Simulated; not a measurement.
# Br6C2H2, a composed functional: a self-consistent calculation at fixed positions

Program: an electronic-structure code (development build), plane waves with its own PAW datasets. The cell is strained, with displaced atoms. It was generated, and needn't be a real material.

## Input

Lengths are in Å, energies in eV and positions fractional. Keys for the starting density, mixing and convergence are left out.

```yaml
crystal:
  lattice:
    - [6.356309, -0.120134, 0.257081]
    - [-3.282194, 5.729245, -0.158249]
    - [0.291257, -0.038865, 7.19643]
  atoms:
    - { symbol: Br, position: [0.700213, 0.660066, 0.990579] }
    - { symbol: Br, position: [0.033084, 0.681461, 0.499094] }
    - { symbol: Br, position: [0.384409, 0.062179, 0.010789] }
    - { symbol: Br, position: [0.316619, 0.372299, 0.496019] }
    - { symbol: Br, position: [0.945803, 0.303557, 0.004425] }
    - { symbol: Br, position: [0.641252, 0.952023, 0.507703] }
    - { symbol: C, position: [0.672515, 0.344311, 0.083816] }
    - { symbol: C, position: [0.326824, 0.667383, 0.574473] }
    - { symbol: H, position: [0.656083, 0.345007, 0.231662] }
    - { symbol: H, position: [0.346611, 0.662559, 0.728812] }
kpoints:
  mp_grid: { grid: [4, 3, 3], shift: [0.5, 0.0, 0.5] }
magnetization:
  spin_polarized: false
scf:
  occupations: { method: fermi_dirac }
  lower_state_search: "off"
hamiltonian:
  pseudopotentials: { kind: paw }
  xc: { exchange: r2scan, correlation: pbe }
basis:
  ecutwfc: 500
```

## Result

- Free energy: -17289.0819 eV per cell, -1728.9082 eV per atom (its zero depends on the PAW datasets)
- Energy extrapolated to zero smearing: -17289.0819 eV per cell
- Valence electrons: 52
- k-points at the start of the run: 18
- Spin: not polarised

Electrons near each atom are the smooth valence density's integral over a sphere (radii in Å: Br 1.40, C 1.06, H 0.66). The spheres may overlap, only waves up to 11 Å⁻¹ are summed, and the values aren't ionic charges.

| Atom | Electrons |
|---|---|
| Br 1 | 6.02 |
| Br 2 | 6.08 |
| Br 3 | 6.22 |
| Br 4 | 6.16 |
| Br 5 | 6.20 |
| Br 6 | 6.17 |
| C 7 | 3.96 |
| C 8 | 3.87 |
| H 9 | 0.91 |
| H 10 | 0.82 |

Long-wave Fourier components of the smooth valence density, as its integral over the cell times exp(-iG·r), in electrons:

| h k l | d, Å | Re | Im |
|---|---|---|---|
| 0 0 1 | 7.179 | -0.12 | -0.30 |
| 0 1 0 | 5.666 | -4.92 | 0.21 |
| 1 -1 0 | 5.620 | -4.62 | 0.40 |
| 1 0 0 | 5.447 | -4.87 | 1.50 |
| 1 -1 1 | 4.597 | -4.16 | -8.42 |
| 1 0 1 | 4.482 | 2.74 | 9.25 |
| 0 1 -1 | 4.466 | 5.06 | -9.13 |
| 0 1 1 | 4.429 | -3.31 | -8.89 |
| 1 -1 -1 | 4.271 | 3.86 | -8.51 |
| 1 0 -1 | 4.209 | -3.09 | 8.89 |
| 0 0 2 | 3.589 | 23.2 | -5.32 |
| 1 -2 0 | 3.298 | -3.24 | -0.37 |
| 1 1 0 | 3.194 | -3.65 | 0.98 |
| 2 -1 0 | 3.169 | -1.93 | 0.00 |

This state isn't known to be the ground state.
